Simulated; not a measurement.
# O4IYbTe2, PBE +U: a self-consistent calculation at fixed positions

Program: an electronic-structure code (development build), plane waves with its own PAW datasets. The cell is a known structure type with other elements put in, then strained and with its atoms displaced. It was generated, and needn't be a real material.

## Input

Lengths are in Å, energies in eV and positions fractional. Keys for the starting density, mixing and convergence are left out.

```yaml
crystal:
  lattice:
    - [3.91273, 0.052595, -0.012367]
    - [0.052595, 3.959277, 0.078533]
    - [-0.029972, 0.190328, 9.482234]
  atoms:
    - { symbol: O, position: [0.518441, 0.996777, 0.85819] }
    - { symbol: O, position: [0.002619, 0.51827, 0.846641] }
    - { symbol: O, position: [0.525859, 0.01876, 0.164633] }
    - { symbol: O, position: [0.983592, 0.525316, 0.152191] }
    - { symbol: I, position: [0.99534, 0.961311, 0.503191] }
    - { symbol: Yb, position: [0.00909, 0.966712, 0.996107], spin: 1.0 }
    - { symbol: Te, position: [0.494404, 0.51097, 0.731933] }
    - { symbol: Te, position: [0.502023, 0.51434, 0.267044] }
kpoints:
  mp_grid: { grid: [5, 5, 2], shift: [0.5, 0.5, 0.5] }
magnetization:
  spin_polarized: true
scf:
  occupations: { method: fermi_dirac, width: 0.0203 }
hamiltonian:
  pseudopotentials: { kind: paw }
  xc: pbe
  hubbard:
    sites: [{ species: Yb, l: f, u_eff: 4.71 }]
    projectors: all-electron-ortho-atomic
basis:
  ecutwfc: 420
```

## Result

- Free energy: -37536.7531 eV per cell, -4692.0941 eV per atom (its zero depends on the PAW datasets)
- Energy extrapolated to zero smearing: -37536.7470 eV per cell
- Valence electrons: 97
- k-points at the start of the run: 25
- Spin: collinear
- Total spin moment of the cell: about 0.6 μB

Electrons near each atom are the smooth valence density's integral over a sphere (radii in Å: O 0.95, I 1.40, Yb 1.40, Te 1.40). The spheres may overlap, only waves up to 11 Å⁻¹ are summed, and the values aren't ionic charges. The spin moments are the program's own, from other spheres that don't overlap.

| Atom | Electrons | Spin moment, μB |
|---|---|---|
| O 1 | 5.59 | 0.01 |
| O 2 | 5.60 | 0.01 |
| O 3 | 5.59 | 0.01 |
| O 4 | 5.61 | 0.01 |
| I 5 | 15.07 | 0.00 |
| Yb 6 | 22.04 | 0.52 |
| Te 7 | 13.81 | 0.00 |
| Te 8 | 13.88 | 0.00 |

Eigenvalues of the Hubbard occupation matrices (spin up; spin down):

- Yb 6 4f: 1.00 1.00 1.00 1.00 1.00 1.00 1.00; 0.49 1.00 1.00 1.00 1.00 1.00 1.00

Long-wave Fourier components of the smooth valence density, as its integral over the cell times exp(-iG·r), in electrons:

| h k l | d, Å | Re | Im |
|---|---|---|---|
| 0 0 1 | 9.476 | 16.9 | 0.41 |
| 0 0 2 | 4.738 | 2.10 | 0.79 |
| 0 1 0 | 3.956 | 8.08 | 9.55 |
| 1 0 0 | 3.912 | 8.71 | 0.90 |
| 0 1 1 | 3.704 | 8.51 | 1.53 |
| 1 0 -1 | 3.625 | 7.67 | -1.43 |
| 1 0 1 | 3.607 | 10.1 | 0.75 |
| 0 1 -1 | 3.600 | 9.13 | 1.06 |
| 0 0 3 | 3.159 | -5.15 | 3.76 |
| 0 1 2 | 3.098 | 44.3 | 5.29 |
| 1 0 -2 | 3.027 | 44.2 | -1.05 |
| 1 0 2 | 3.006 | 45.1 | -0.99 |
| 0 1 -2 | 2.979 | 44.0 | 3.23 |
| 1 1 0 | 2.820 | 25.5 | 6.20 |

This state isn't known to be the ground state.
